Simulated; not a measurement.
# Au4Bi7, a composed functional: a self-consistent calculation at fixed positions

Program: an electronic-structure code (development build), plane waves with its own PAW datasets. The cell is a known structure type with other elements put in, then strained and with its atoms displaced. It was generated, and needn't be a real material.

## Input

Lengths are in Å, energies in eV and positions fractional. Keys for the starting density, mixing and convergence are left out.

```yaml
crystal:
  lattice:
    - [8.428755, -0.05048, 0.047471]
    - [-4.258095, 7.189988, 0.072113]
    - [0.026358, 0.061452, 4.596737]
  atoms:
    - { symbol: Au, position: [0.317201, 0.631116, 0.965898] }
    - { symbol: Au, position: [0.787025, 0.205502, 0.570944] }
    - { symbol: Au, position: [0.416298, 0.168731, 0.483004] }
    - { symbol: Au, position: [0.811868, 0.565225, 0.417291] }
    - { symbol: Bi, position: [0.218012, 0.807978, 0.491517] }
    - { symbol: Bi, position: [0.595144, 0.77815, 0.484714] }
    - { symbol: Bi, position: [0.201248, 0.412726, 0.500518] }
    - { symbol: Bi, position: [0.557326, 0.484687, 0.028834] }
    - { symbol: Bi, position: [0.88558, 0.388316, 0.022936] }
    - { symbol: Bi, position: [0.493324, 0.070716, 0.879736] }
    - { symbol: Bi, position: [0.013173, 0.964311, 0.008816] }
kpoints:
  mp_grid: { grid: [3, 3, 4], shift: [0.5, 0.5, 0.5] }
magnetization:
  spin_polarized: false
scf:
  occupations: { method: fermi_dirac }
  lower_state_search: "off"
hamiltonian:
  pseudopotentials: { kind: paw }
  xc: { exchange: rpw86, correlation: pbe }
basis:
  ecutwfc: 420
```

## Result

- Free energy: -140281.7075 eV per cell, -12752.8825 eV per atom (its zero depends on the PAW datasets)
- Energy extrapolated to zero smearing: -140281.6165 eV per cell
- Valence electrons: 181
- k-points at the start of the run: 18
- Spin: not polarised

Electrons near each atom are the smooth valence density's integral over a sphere (radii in Å: Au 1.40, Bi 1.40). The spheres may overlap, only waves up to 11 Å⁻¹ are summed, and the values aren't ionic charges.

| Atom | Electrons |
|---|---|
| Au 1 | 17.99 |
| Au 2 | 18.14 |
| Au 3 | 18.30 |
| Au 4 | 17.97 |
| Bi 5 | 12.97 |
| Bi 6 | 12.84 |
| Bi 7 | 12.89 |
| Bi 8 | 12.93 |
| Bi 9 | 13.07 |
| Bi 10 | 13.41 |
| Bi 11 | 12.70 |

Long-wave Fourier components of the smooth valence density, as its integral over the cell times exp(-iG·r), in electrons:

| h k l | d, Å | Re | Im |
|---|---|---|---|
| 1 -1 0 | 7.303 | -24.3 | -8.65 |
| 1 0 0 | 7.225 | -18.2 | 2.05 |
| 0 1 0 | 7.162 | -17.0 | -6.24 |
| 0 0 1 | 4.595 | -19.5 | 2.39 |
| 2 -1 0 | 4.214 | 8.93 | 0.82 |
| 1 -2 0 | 4.177 | 6.37 | -27.2 |
| 1 1 0 | 4.133 | 9.69 | -7.08 |
| 1 0 1 | 3.919 | 7.47 | -14.1 |
| 0 1 1 | 3.916 | 2.25 | 21.2 |
| 1 -1 -1 | 3.896 | 20.6 | 21.8 |
| 1 -1 1 | 3.883 | -2.30 | -4.75 |
| 1 0 -1 | 3.837 | -1.37 | 0.35 |
| 0 1 -1 | 3.821 | -14.7 | -5.56 |
| 2 -2 0 | 3.652 | -11.8 | -7.11 |

This state isn't known to be the ground state.
